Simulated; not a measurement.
# InCdAg2, PBE: a self-consistent calculation at fixed positions

Program: an electronic-structure code (development build), plane waves with its own PAW datasets. The cell is a known structure type with other elements put in, then strained and with its atoms displaced. It was generated, and needn't be a real material.

## Input

Lengths are in Å, energies in eV and positions fractional. Keys for the starting density, mixing and convergence are left out.

```yaml
crystal:
  lattice:
    - [0.065821, 3.394631, 3.417775]
    - [3.438879, 0.105575, 3.378021]
    - [3.533488, 3.449487, 0.010966]
  atoms:
    - { symbol: In, position: [0.998917, 0.977874, 0.005091] }
    - { symbol: Cd, position: [0.47929, 0.529158, 0.47379] }
    - { symbol: Ag, position: [0.256337, 0.241251, 0.263229] }
    - { symbol: Ag, position: [0.75352, 0.744505, 0.765724] }
kpoints:
  mp_grid: { grid: [5, 5, 5], shift: [0.0, 0.5, 0.5] }
magnetization:
  spin_polarized: false
scf:
  occupations: { method: fermi_dirac, width: 0.0404 }
  lower_state_search: "off"
hamiltonian:
  pseudopotentials: { kind: paw }
  xc: pbe
basis:
  ecutwfc: 420
```

## Result

- Free energy: -29033.3660 eV per cell, -7258.3415 eV per atom (its zero depends on the PAW datasets)
- Energy extrapolated to zero smearing: -29033.3636 eV per cell
- Valence electrons: 71
- k-points at the start of the run: 63
- Spin: not polarised

Electrons near each atom are the smooth valence density's integral over a sphere (radii in Å: In 1.40, Cd 1.40, Ag 1.40). The spheres may overlap, only waves up to 11 Å⁻¹ are summed, and the values aren't ionic charges.

| Atom | Electrons |
|---|---|
| In 1 | 11.46 |
| Cd 2 | 18.76 |
| Ag 3 | 18.07 |
| Ag 4 | 18.06 |

Long-wave Fourier components of the smooth valence density, as its integral over the cell times exp(-iG·r), in electrons:

| h k l | d, Å | Re | Im |
|---|---|---|---|
| 1 1 1 | 4.001 | -6.66 | -0.68 |
| 0 0 1 | 3.982 | -5.98 | -2.89 |
| 1 0 0 | 3.899 | -6.52 | -1.95 |
| 0 1 0 | 3.838 | -5.90 | 4.08 |
| 0 1 1 | 3.450 | -4.59 | 1.91 |
| 1 1 0 | 3.392 | -4.66 | 0.06 |
| 1 0 1 | 3.366 | -4.96 | 7.33 |
| 1 1 2 | 2.468 | 38.3 | 0.08 |
| 1 0 -1 | 2.430 | 38.4 | 1.10 |
| 1 2 1 | 2.408 | 37.8 | 0.02 |
| 2 1 1 | 2.408 | 37.6 | 1.17 |
| 0 1 -1 | 2.371 | 36.5 | -0.01 |
| 1 -1 0 | 2.355 | 36.5 | 1.09 |
| 0 1 2 | 2.102 | -5.08 | -0.98 |

This state isn't known to be the ground state.
